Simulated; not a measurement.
# Li6Br2O2, r2SCAN: a self-consistent calculation at fixed positions

Program: an electronic-structure code (development build), plane waves with its own PAW datasets. The cell is strained, with displaced atoms. It was generated, and needn't be a real material.

## Input

Lengths are in Å, energies in eV and positions fractional. Keys for the starting density, mixing and convergence are left out.

```yaml
crystal:
  lattice:
    - [4.214179, 0.025518, -3.923659]
    - [0.054354, 4.165313, 0.028836]
    - [4.158381, 0.083191, 3.867861]
  atoms:
    - { symbol: Li, position: [0.265092, 0.988071, 0.244333] }
    - { symbol: Li, position: [0.739806, 0.054348, 0.777762] }
    - { symbol: Li, position: [0.015423, 0.545918, 0.976705] }
    - { symbol: Li, position: [0.466207, 0.52287, 0.485683] }
    - { symbol: Li, position: [0.27873, 0.03558, 0.743365] }
    - { symbol: Li, position: [0.759956, 0.983809, 0.218812] }
    - { symbol: Br, position: [0.990846, 0.49435, 0.476332] }
    - { symbol: Br, position: [0.501966, 0.507085, 0.989992] }
    - { symbol: O, position: [0.001761, 0.009511, 0.988694] }
    - { symbol: O, position: [0.511232, 0.980236, 0.477579] }
kpoints:
  mp_grid: { grid: [3, 4, 3], shift: [0.0, 0.0, 0.0] }
magnetization:
  spin_polarized: false
scf:
  occupations: { method: methfessel_paxton, width: 0.0136 }
  lower_state_search: "off"
hamiltonian:
  pseudopotentials: { kind: paw }
  xc: r2scan
basis:
  ecutwfc: 500
```

## Result

- Free energy: -7966.2779 eV per cell, -796.6278 eV per atom (its zero depends on the PAW datasets)
- Energy extrapolated to zero smearing: -7966.2779 eV per cell
- Valence electrons: 44
- k-points at the start of the run: 19
- Spin: not polarised

Electrons near each atom are the smooth valence density's integral over a sphere (radii in Å: Li 1.40, Br 1.40, O 0.95). The spheres may overlap, only waves up to 11 Å⁻¹ are summed, and the values aren't ionic charges.

| Atom | Electrons |
|---|---|
| Li 1 | 2.90 |
| Li 2 | 2.90 |
| Li 3 | 2.96 |
| Li 4 | 2.98 |
| Li 5 | 3.06 |
| Li 6 | 3.37 |
| Br 7 | 6.16 |
| Br 8 | 6.18 |
| O 9 | 5.69 |
| O 10 | 5.67 |

Long-wave Fourier components of the smooth valence density, as the integral over the cell of the density times exp(-iG·r), in electrons:

| h k l | d, Å | Re | Im |
|---|---|---|---|
| 1 0 0 | 5.743 | -0.55 | 0.03 |
| 0 0 1 | 5.663 | 0.87 | -0.75 |
| 1 0 1 | 4.185 | 6.29 | 0.68 |
| 0 1 0 | 4.164 | 6.23 | 0.50 |
| 1 0 -1 | 3.895 | 6.42 | 0.11 |
| 0 1 1 | 3.401 | 2.23 | -0.71 |
| 1 1 0 | 3.383 | -0.20 | -0.19 |
| 1 -1 0 | 3.360 | -0.69 | 1.41 |
| 0 1 -1 | 3.310 | -0.63 | -0.14 |
| 1 1 1 | 2.991 | 11.4 | 2.35 |
| 1 -1 1 | 2.914 | 11.3 | -0.33 |
| 2 0 0 | 2.872 | 10.7 | 0.89 |
| 1 -1 -1 | 2.865 | 10.3 | -1.32 |
| 0 0 2 | 2.831 | 10.3 | 3.46 |

This state isn't known to be the ground state.
